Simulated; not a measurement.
# Tb2As4Pt2, r2SCAN: a self-consistent calculation at fixed positions

Program: an electronic-structure code (development build), plane waves with its own PAW datasets. The cell is a known structure type with other elements put in, at an estimated volume. It was generated, and needn't be a real material.

## Input

Lengths are in Å, energies in eV and positions fractional. Keys for the starting density, mixing and convergence are left out.

```yaml
crystal:
  lattice:
    - [3.96782617, 0.0, 0.0]
    - [0.0, 3.96782617, 0.0]
    - [0.0, 0.0, 10.07060796]
  atoms:
    - { symbol: Tb, position: [0.25, 0.25, 0.23803] }
    - { symbol: Tb, position: [0.75, 0.75, 0.76197] }
    - { symbol: As, position: [0.75, 0.25, 0.0] }
    - { symbol: As, position: [0.25, 0.75, 0.0] }
    - { symbol: As, position: [0.75, 0.75, 0.34006] }
    - { symbol: As, position: [0.25, 0.25, 0.65994] }
    - { symbol: Pt, position: [0.75, 0.25, 0.5] }
    - { symbol: Pt, position: [0.25, 0.75, 0.5] }
kpoints:
  mp_grid: { grid: [5, 5, 2], shift: [0.0, 0.0, 0.5] }
magnetization:
  spin_polarized: false
scf:
  occupations: { method: fermi_dirac }
  lower_state_search: standard
hamiltonian:
  pseudopotentials: { kind: paw }
  xc: r2scan
basis:
  ecutwfc: 500
```

## Result

- Free energy: -64441.8833 eV per cell, -8055.2354 eV per atom (its zero depends on the PAW datasets)
- Energy extrapolated to zero smearing: -64441.7380 eV per cell
- Valence electrons: 134
- k-points at the start of the run: 25 (the crystal's symmetry wasn't imposed)
- Spin: not polarised

Electrons near each atom are the smooth valence density's integral over a sphere (radii in Å: Tb 1.40, As 1.40, Pt 1.40). The spheres may overlap, only waves up to 11 Å⁻¹ are summed, and the values aren't ionic charges.

| Atom | Electrons |
|---|---|
| Tb 1 | 16.80 |
| Tb 2 | 16.80 |
| As 3 | 13.97 |
| As 4 | 13.98 |
| As 5 | 14.37 |
| As 6 | 14.37 |
| Pt 7 | 17.21 |
| Pt 8 | 17.21 |

Long-wave Fourier components of the smooth valence density, as its integral over the cell times exp(-iG·r), in electrons:

| h k l | d, Å | Re | Im |
|---|---|---|---|
| 0 0 1 | 10.071 | -18.2 | 0.00 |
| 0 0 2 | 5.035 | 13.9 | 0.00 |
| 0 1 0 | 3.968 | 0.00 | 0.02 |
| 1 0 0 | 3.968 | 0.00 | -0.02 |
| 0 1 1 | 3.692 | -7.39 | 0.00 |
| 0 1 -1 | 3.692 | 7.39 | 0.00 |
| 1 0 1 | 3.692 | -7.39 | 0.00 |
| 1 0 -1 | 3.692 | 7.39 | 0.00 |
| 0 0 3 | 3.357 | 13.3 | 0.00 |
| 0 1 2 | 3.116 | -22.1 | 0.00 |
| 0 1 -2 | 3.116 | 22.1 | 0.00 |
| 1 0 2 | 3.116 | -22.1 | 0.00 |
| 1 0 -2 | 3.116 | 22.1 | 0.00 |
| 1 1 0 | 2.806 | -1.47 | 0.00 |

This state isn't known to be the ground state.
